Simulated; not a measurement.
# Ba4As2, r2SCAN: a self-consistent calculation at fixed positions

Program: an electronic-structure code (development build), plane waves with its own PAW datasets. The cell is strained, with displaced atoms. It was generated, and needn't be a real material.

## Input

Lengths are in Å, energies in eV and positions fractional. Keys for the starting density, mixing and convergence are left out.

```yaml
crystal:
  lattice:
    - [0.068588, 5.399275, -0.169707]
    - [5.251912, 0.068588, -0.098924]
    - [2.827631, 3.021077, -8.803528]
  atoms:
    - { symbol: Ba, position: [0.486501, 0.006856, 0.019561] }
    - { symbol: Ba, position: [0.972332, 0.484052, 0.013567] }
    - { symbol: Ba, position: [0.363214, 0.303783, 0.376872] }
    - { symbol: Ba, position: [0.654076, 0.599039, 0.682316] }
    - { symbol: As, position: [0.117374, 0.161515, 0.713472] }
    - { symbol: As, position: [0.780236, 0.785326, 0.302855] }
kpoints:
  mp_grid: { grid: [4, 4, 2], shift: [0.0, 0.5, 0.0] }
magnetization:
  spin_polarized: false
scf:
  occupations: { method: fermi_dirac }
  lower_state_search: "off"
hamiltonian:
  pseudopotentials: { kind: paw }
  xc: r2scan
basis:
  ecutwfc: 500
```

## Result

- Free energy: -33592.3767 eV per cell, -5598.7295 eV per atom (its zero depends on the PAW datasets)
- Energy extrapolated to zero smearing: -33592.3372 eV per cell
- Valence electrons: 70
- k-points at the start of the run: 16
- Spin: not polarised

Electrons near each atom are the smooth valence density's integral over a sphere (radii in Å: Ba 1.40, As 1.40). The spheres may overlap, only waves up to 11 Å⁻¹ are summed, and the values aren't ionic charges.

| Atom | Electrons |
|---|---|
| Ba 1 | 7.39 |
| Ba 2 | 7.39 |
| Ba 3 | 7.39 |
| Ba 4 | 7.34 |
| As 5 | 14.01 |
| As 6 | 13.98 |

Long-wave Fourier components of the smooth valence density, as its integral over the cell times exp(-iG·r), in electrons:

| h k l | d, Å | Re | Im |
|---|---|---|---|
| 0 0 1 | 8.652 | -0.55 | 0.41 |
| 1 0 1 | 5.242 | 14.0 | 6.79 |
| 0 1 1 | 5.074 | 16.2 | 0.78 |
| 1 0 0 | 5.055 | 4.07 | 5.02 |
| 0 1 0 | 4.971 | 2.30 | -1.56 |
| 0 0 2 | 4.326 | -13.3 | 1.23 |
| 1 0 2 | 4.069 | -11.7 | -7.92 |
| 0 1 2 | 3.955 | -9.99 | -2.94 |
| 1 0 -1 | 3.818 | -11.8 | -6.82 |
| 0 1 -1 | 3.812 | -14.2 | -0.96 |
| 1 1 1 | 3.806 | 19.4 | 9.26 |
| 1 -1 0 | 3.716 | 22.3 | -0.66 |
| 1 1 2 | 3.579 | -13.7 | 2.25 |
| 1 -1 1 | 3.437 | -21.2 | 1.70 |

This state isn't known to be the ground state.
